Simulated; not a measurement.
# Pt4Ba2, a composed functional: a self-consistent calculation at fixed positions

Program: an electronic-structure code (development build), plane waves with its own PAW datasets. The cell is a known structure type with other elements put in, at an estimated volume. It was generated, and needn't be a real material.

## Input

Lengths are in Å, energies in eV and positions fractional. Keys for the starting density, mixing and convergence are left out.

```yaml
crystal:
  lattice:
    - [0.0, 4.056981, 4.056981]
    - [4.056981, 0.0, 4.056981]
    - [4.056981, 4.056981, 0.0]
  atoms:
    - { symbol: Pt, position: [0.625, 0.625, 0.625] }
    - { symbol: Pt, position: [0.125, 0.625, 0.625] }
    - { symbol: Pt, position: [0.625, 0.625, 0.125] }
    - { symbol: Pt, position: [0.625, 0.125, 0.625] }
    - { symbol: Ba, position: [0.0, 0.0, 0.0] }
    - { symbol: Ba, position: [0.25, 0.25, 0.25] }
kpoints:
  mp_grid: { grid: [2, 2, 2], shift: [0, 0, 0] }
magnetization:
  spin_polarized: false
scf:
  occupations: { method: fermi_dirac }
hamiltonian:
  pseudopotentials: { kind: paw }
  xc: { preset: r2scan0, exx: 0.191 }
basis:
  ecutwfc: 500
```

## Result

The hybrid ran on the mesh above. Its free energy and density were then corrected to a 4×4×4 mesh, by adding the change that an r2SCAN run showed between the two meshes.

- Free energy: -62070.9191 eV per cell, -10345.1532 eV per atom (its zero depends on the PAW datasets)
- Valence electrons: 92
- k-points at the start of the run: 3
- Spin: not polarised

Electrons near each atom are the smooth valence density's integral over a sphere (radii in Å: Pt 1.40, Ba 1.40). The spheres may overlap, only waves up to 11 Å⁻¹ are summed, and the values aren't ionic charges.

| Atom | Electrons |
|---|---|
| Pt 1 | 16.96 |
| Pt 2 | 16.96 |
| Pt 3 | 16.96 |
| Pt 4 | 16.96 |
| Ba 5 | 7.42 |
| Ba 6 | 7.42 |

Long-wave Fourier components of the smooth valence density, as its integral over the cell times exp(-iG·r), in electrons:

| h k l | d, Å | Re | Im |
|---|---|---|---|
| 0 0 1 | 4.685 | -14.5 | 14.5 |
| 0 1 0 | 4.685 | -14.5 | 14.5 |
| 1 0 0 | 4.685 | -14.5 | 14.5 |
| 1 1 1 | 4.685 | -14.5 | -14.5 |
| 0 1 -1 | 2.869 | 6.04 | 0.00 |
| 1 0 -1 | 2.869 | 6.04 | 0.00 |
| 1 1 2 | 2.869 | 6.04 | 0.00 |
| 1 2 1 | 2.869 | 6.04 | 0.00 |
| 1 -1 0 | 2.869 | 6.04 | 0.00 |
| 2 1 1 | 2.869 | 6.04 | 0.00 |
| 0 1 2 | 2.446 | 14.5 | 14.5 |
| 0 2 1 | 2.446 | 14.5 | 14.5 |
| 1 0 2 | 2.446 | 14.5 | 14.5 |
| 1 1 -1 | 2.446 | 14.5 | -14.5 |

This state isn't known to be the ground state.
